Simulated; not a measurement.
# Sr2Ti2O6, r2SCAN: a self-consistent calculation at fixed positions

Program: an electronic-structure code (development build), plane waves with its own PAW datasets. The cell matches entry 7212245 of the Crystallography Open Database, at 0.964 times its volume per atom.

## Input

Lengths are in Å, energies in eV and positions fractional. Keys for the starting density, mixing and convergence are left out.

```yaml
crystal:
  lattice:
    - [3.85736954, 0.0, 0.0]
    - [0.0, 7.71473909, 0.0]
    - [0.0, 0.0, 3.85736954]
  atoms:
    - { symbol: Sr, position: [0.0, 0.0, 0.0] }
    - { symbol: Sr, position: [0.0, 0.5, 0.0] }
    - { symbol: Ti, position: [0.5, 0.25, 0.5] }
    - { symbol: Ti, position: [0.5, 0.75, 0.5] }
    - { symbol: O, position: [0.0, 0.25, 0.5] }
    - { symbol: O, position: [0.0, 0.75, 0.5] }
    - { symbol: O, position: [0.5, 0.0, 0.5] }
    - { symbol: O, position: [0.5, 0.5, 0.5] }
    - { symbol: O, position: [0.5, 0.25, 0.0] }
    - { symbol: O, position: [0.5, 0.75, 0.0] }
kpoints:
  mp_grid: { grid: [5, 3, 5], shift: [0.5, 0.5, 0.5] }
magnetization:
  spin_polarized: false
scf:
  occupations: { method: fermi_dirac, width: 0.1257 }
hamiltonian:
  pseudopotentials: { kind: paw }
  xc: r2scan
basis:
  ecutwfc: 500
```

## Result

- Free energy: -15549.3445 eV per cell, -1554.9345 eV per atom (its zero depends on the PAW datasets)
- Energy extrapolated to zero smearing: -15549.3445 eV per cell
- Valence electrons: 80
- k-points at the start of the run: 12
- Spin: not polarised

Electrons near each atom are the smooth valence density's integral over a sphere (radii in Å: Sr 1.40, Ti 1.40, O 0.95). The spheres may overlap, only waves up to 11 Å⁻¹ are summed, and the values aren't ionic charges.

| Atom | Electrons |
|---|---|
| Sr 1 | 8.08 |
| Sr 2 | 8.08 |
| Ti 3 | 12.26 |
| Ti 4 | 12.26 |
| O 5 | 5.81 |
| O 6 | 5.81 |
| O 7 | 5.81 |
| O 8 | 5.81 |
| O 9 | 5.81 |
| O 10 | 5.81 |

Long-wave Fourier components of the smooth valence density, as its integral over the cell times exp(-iG·r), in electrons:

| h k l | d, Å | Re | Im |
|---|---|---|---|
| 0 2 0 | 3.857 | -15.2 | 0.00 |
| 0 0 1 | 3.857 | -15.2 | 0.00 |
| 1 0 0 | 3.857 | -15.2 | 0.00 |
| 0 2 1 | 2.728 | 12.9 | 0.00 |
| 0 2 -1 | 2.728 | 12.9 | 0.00 |
| 1 2 0 | 2.728 | 12.9 | 0.00 |
| 1 -2 0 | 2.728 | 12.9 | 0.00 |
| 1 0 1 | 2.728 | 12.9 | 0.00 |
| 1 0 -1 | 2.728 | 12.9 | 0.00 |
| 1 2 1 | 2.227 | 16.2 | 0.00 |
| 1 2 -1 | 2.227 | 16.2 | 0.00 |
| 1 -2 1 | 2.227 | 16.2 | 0.00 |
| 1 -2 -1 | 2.227 | 16.2 | 0.00 |
| 0 4 0 | 1.929 | 30.7 | 0.00 |

This state isn't known to be the ground state.
